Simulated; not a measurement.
# Ir4Ge8Tb4, PBE: a self-consistent calculation at fixed positions

Program: an electronic-structure code (development build), plane waves with its own PAW datasets. The cell is strained, with displaced atoms. It was generated, and needn't be a real material.

## Input

Lengths are in Å, energies in eV and positions fractional. Keys for the starting density, mixing and convergence are left out.

```yaml
crystal:
  lattice:
    - [-0.201975, 0.145495, 8.666949]
    - [4.209393, 0.058238, -0.097621]
    - [2.314684, 7.573248, -4.250666]
  atoms:
    - { symbol: Ir, position: [0.393555, 0.346561, 0.291991] }
    - { symbol: Ir, position: [0.117074, 0.647018, 0.718132] }
    - { symbol: Ir, position: [0.611635, 0.634171, 0.712755] }
    - { symbol: Ir, position: [0.887794, 0.333408, 0.275646] }
    - { symbol: Ge, position: [0.637901, 0.219096, 0.595104] }
    - { symbol: Ge, position: [0.041772, 0.762394, 0.414271] }
    - { symbol: Ge, position: [0.336159, 0.794462, 0.398468] }
    - { symbol: Ge, position: [0.946258, 0.192299, 0.582501] }
    - { symbol: Ge, position: [0.565495, 0.426453, 0.145345] }
    - { symbol: Ge, position: [0.43093, 0.563824, 0.862462] }
    - { symbol: Tb, position: [0.275404, 0.014691, 0.992424] }
    - { symbol: Tb, position: [0.727156, 0.001219, 0.001625] }
    - { symbol: Ge, position: [0.068259, 0.421053, 0.15039] }
    - { symbol: Ge, position: [0.905826, 0.577206, 0.846686] }
    - { symbol: Tb, position: [0.714285, 0.78861, 0.415957] }
    - { symbol: Tb, position: [0.291025, 0.175016, 0.591289] }
kpoints:
  mp_grid: { grid: [3, 5, 3], shift: [0.0, 0.5, 0.0] }
magnetization:
  spin_polarized: false
scf:
  occupations: { method: fermi_dirac }
  lower_state_search: "off"
hamiltonian:
  pseudopotentials: { kind: paw }
  xc: pbe
basis:
  ecutwfc: 420
```

## Result

- Free energy: -121864.6854 eV per cell, -7616.5428 eV per atom (its zero depends on the PAW datasets)
- Energy extrapolated to zero smearing: -121863.1271 eV per cell
- Valence electrons: 256
- k-points at the start of the run: 23
- Spin: not polarised

Electrons near each atom are the smooth valence density's integral over a sphere (radii in Å: Ir 1.40, Ge 1.40, Tb 1.40). The spheres may overlap, only waves up to 11 Å⁻¹ are summed, and the values aren't ionic charges.

| Atom | Electrons |
|---|---|
| Ir 1 | 16.36 |
| Ir 2 | 16.36 |
| Ir 3 | 16.47 |
| Ir 4 | 16.43 |
| Ge 5 | 13.53 |
| Ge 6 | 13.52 |
| Ge 7 | 13.41 |
| Ge 8 | 13.42 |
| Ge 9 | 13.68 |
| Ge 10 | 13.70 |
| Tb 11 | 16.93 |
| Tb 12 | 16.98 |
| Ge 13 | 13.41 |
| Ge 14 | 13.41 |
| Tb 15 | 17.13 |
| Tb 16 | 17.10 |

Long-wave Fourier components of the smooth valence density, as its integral over the cell times exp(-iG·r), in electrons:

| h k l | d, Å | Re | Im |
|---|---|---|---|
| 1 0 0 | 7.640 | -5.64 | 1.50 |
| 0 0 1 | 7.611 | -20.4 | 0.40 |
| 1 0 -1 | 7.414 | -8.92 | 2.80 |
| 1 0 1 | 4.446 | -6.02 | -1.23 |
| 2 0 -1 | 4.328 | -21.3 | 5.44 |
| 1 0 -2 | 4.312 | -4.37 | 0.87 |
| 0 1 1 | 4.084 | -25.0 | -2.14 |
| 0 1 0 | 4.023 | -21.5 | -2.36 |
| 1 -1 -1 | 3.854 | -9.68 | 1.60 |
| 2 0 0 | 3.820 | -5.60 | 3.40 |
| 0 0 2 | 3.806 | 1.86 | 0.80 |
| 1 1 0 | 3.714 | -4.31 | -0.68 |
| 2 0 -2 | 3.707 | 6.66 | 5.54 |
| 1 -1 -2 | 3.454 | 0.93 | -1.47 |

This state isn't known to be the ground state.
